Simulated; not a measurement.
# BiO, PBE: a self-consistent calculation at fixed positions

Program: an electronic-structure code (development build), plane waves with its own PAW datasets. The system is an isolated atom, molecule or cluster in a periodic box.

## Input

Lengths are in Å, energies in eV and positions fractional. Keys for the starting density, mixing and convergence are left out.

```yaml
crystal:
  lattice:
    - [8.185246, 0.0, 0.0]
    - [0.0, 9.610707, 0.0]
    - [0.0, 0.0, 10.268821]
  atoms:
    - { symbol: Bi, position: [0.710464, 0.429577, 0.378586] }
    - { symbol: O, position: [0.763318, 0.66812, 0.508359] }
kpoints:
  mp_grid: { grid: [1, 1, 1], shift: [0.0, 0.0, 0.0] }
magnetization:
  spin_polarized: false
scf:
  occupations: { method: fermi_dirac }
  lower_state_search: "off"
hamiltonian:
  pseudopotentials: { kind: paw }
  xc: pbe
basis:
  ecutwfc: 420
```

## Result

- Free energy: -12957.4640 eV per cell, -6478.7320 eV per atom (its zero depends on the PAW datasets)
- Energy extrapolated to zero smearing: -12957.3508 eV per cell
- Valence electrons: 21
- k-points at the start of the run: 1
- Spin: not polarised

Electrons near each atom are the smooth valence density's integral over a sphere (radii in Å: Bi 1.40, O 0.95). The spheres may overlap, only waves up to 11 Å⁻¹ are summed, and the values aren't ionic charges.

| Atom | Electrons |
|---|---|
| Bi 1 | 12.53 |
| O 2 | 5.18 |

Long-wave Fourier components of the smooth valence density, as its integral over the cell times exp(-iG·r), in electrons:

| h k l | d, Å | Re | Im |
|---|---|---|---|
| 0 0 1 | 10.269 | -16.1 | -9.12 |
| 0 1 0 | 9.611 | -15.3 | -0.41 |
| 1 0 0 | 8.185 | -2.73 | 18.8 |
| 0 1 1 | 7.017 | 7.27 | 6.59 |
| 0 1 -1 | 7.017 | 15.3 | -9.03 |
| 1 0 1 | 6.401 | 9.75 | -12.4 |
| 1 0 -1 | 6.401 | -6.30 | -16.7 |
| 1 1 0 | 6.231 | 2.56 | -12.0 |
| 1 -1 0 | 6.231 | 2.44 | -15.4 |
| 1 1 1 | 5.327 | -6.36 | 3.49 |
| 1 1 -1 | 5.327 | 5.81 | 14.2 |
| 1 -1 1 | 5.327 | -10.7 | 13.2 |
| 1 -1 -1 | 5.327 | 4.73 | 9.67 |
| 0 0 2 | 5.134 | 6.06 | 10.9 |

This state isn't known to be the ground state.
